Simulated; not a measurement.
# Sn8Sb4, a composed functional: a self-consistent calculation at fixed positions

Program: an electronic-structure code (development build), plane waves with its own PAW datasets. The cell is a slab in vacuum. It was generated, and needn't be a real material.

## Input

Lengths are in Å, energies in eV and positions fractional. Keys for the starting density, mixing and convergence are left out.

```yaml
crystal:
  lattice:
    - [4.480474, 0.0, 0.0]
    - [-0.561445, -19.356824, 0.0]
    - [0.0, 0.0, 15.641596]
  atoms:
    - { symbol: Sn, position: [0.799637, 0.147873, 0.045174] }
    - { symbol: Sn, position: [0.453063, 0.640635, 0.08141] }
    - { symbol: Sn, position: [0.839269, 0.323245, 0.10843] }
    - { symbol: Sn, position: [0.570198, 0.815169, 0.13464] }
    - { symbol: Sb, position: [0.054298, 0.972767, 0.08073] }
    - { symbol: Sb, position: [0.401202, 0.467687, 0.228787] }
    - { symbol: Sn, position: [0.954274, 0.590505, 0.150816] }
    - { symbol: Sn, position: [0.673758, 0.095751, 0.196465] }
    - { symbol: Sn, position: [0.07452, 0.863655, 0.230829] }
    - { symbol: Sn, position: [0.394638, 0.379198, 0.019691] }
    - { symbol: Sb, position: [0.226166, 0.234002, 0.142653] }
    - { symbol: Sb, position: [0.04853, 0.752497, 0.024241] }
kpoints:
  mp_grid: { grid: [4, 1, 1], shift: [0.5, 0.5, 0.0] }
magnetization:
  spin_polarized: false
scf:
  occupations: { method: methfessel_paxton, width: 0.026 }
  lower_state_search: "off"
hamiltonian:
  pseudopotentials: { kind: paw }
  xc: { exchange: { pbe: 0.84, b88: 0.16 }, correlation: pbe }
basis:
  ecutwfc: 420
```

## Result

- Free energy: -74161.4788 eV per cell, -6180.1232 eV per atom (its zero depends on the PAW datasets)
- Energy extrapolated to zero smearing: -74161.4771 eV per cell
- Valence electrons: 172
- k-points at the start of the run: 2
- Spin: not polarised

Electrons near each atom are the smooth valence density's integral over a sphere (radii in Å: Sn 1.40, Sb 1.40). The spheres may overlap, only waves up to 11 Å⁻¹ are summed, and the values aren't ionic charges.

| Atom | Electrons |
|---|---|
| Sn 1 | 12.20 |
| Sn 2 | 12.27 |
| Sn 3 | 12.34 |
| Sn 4 | 12.18 |
| Sb 5 | 12.84 |
| Sb 6 | 12.80 |
| Sn 7 | 12.20 |
| Sn 8 | 12.11 |
| Sn 9 | 12.12 |
| Sn 10 | 12.12 |
| Sb 11 | 13.13 |
| Sb 12 | 12.94 |

Long-wave Fourier components of the smooth valence density, as its integral over the cell times exp(-iG·r), in electrons:

| h k l | d, Å | Re | Im |
|---|---|---|---|
| 0 1 0 | 19.357 | -0.51 | 0.05 |
| 0 0 1 | 15.642 | 111 | -104 |
| 0 1 1 | 12.166 | -0.03 | -2.74 |
| 0 1 -1 | 12.166 | -1.24 | -0.47 |
| 0 2 0 | 9.678 | -15.7 | 4.38 |
| 0 2 1 | 8.230 | -18.5 | -1.29 |
| 0 2 -1 | 8.230 | -24.2 | -2.08 |
| 0 0 2 | 7.821 | 8.45 | -101 |
| 0 1 2 | 7.251 | -3.71 | -3.62 |
| 0 1 -2 | 7.251 | 1.00 | 0.42 |
| 0 3 0 | 6.452 | -7.49 | -4.30 |
| 0 2 2 | 6.083 | -28.7 | 10.2 |
| 0 2 -2 | 6.083 | -14.8 | -18.8 |
| 0 3 1 | 5.965 | 19.2 | 11.7 |

This state isn't known to be the ground state.
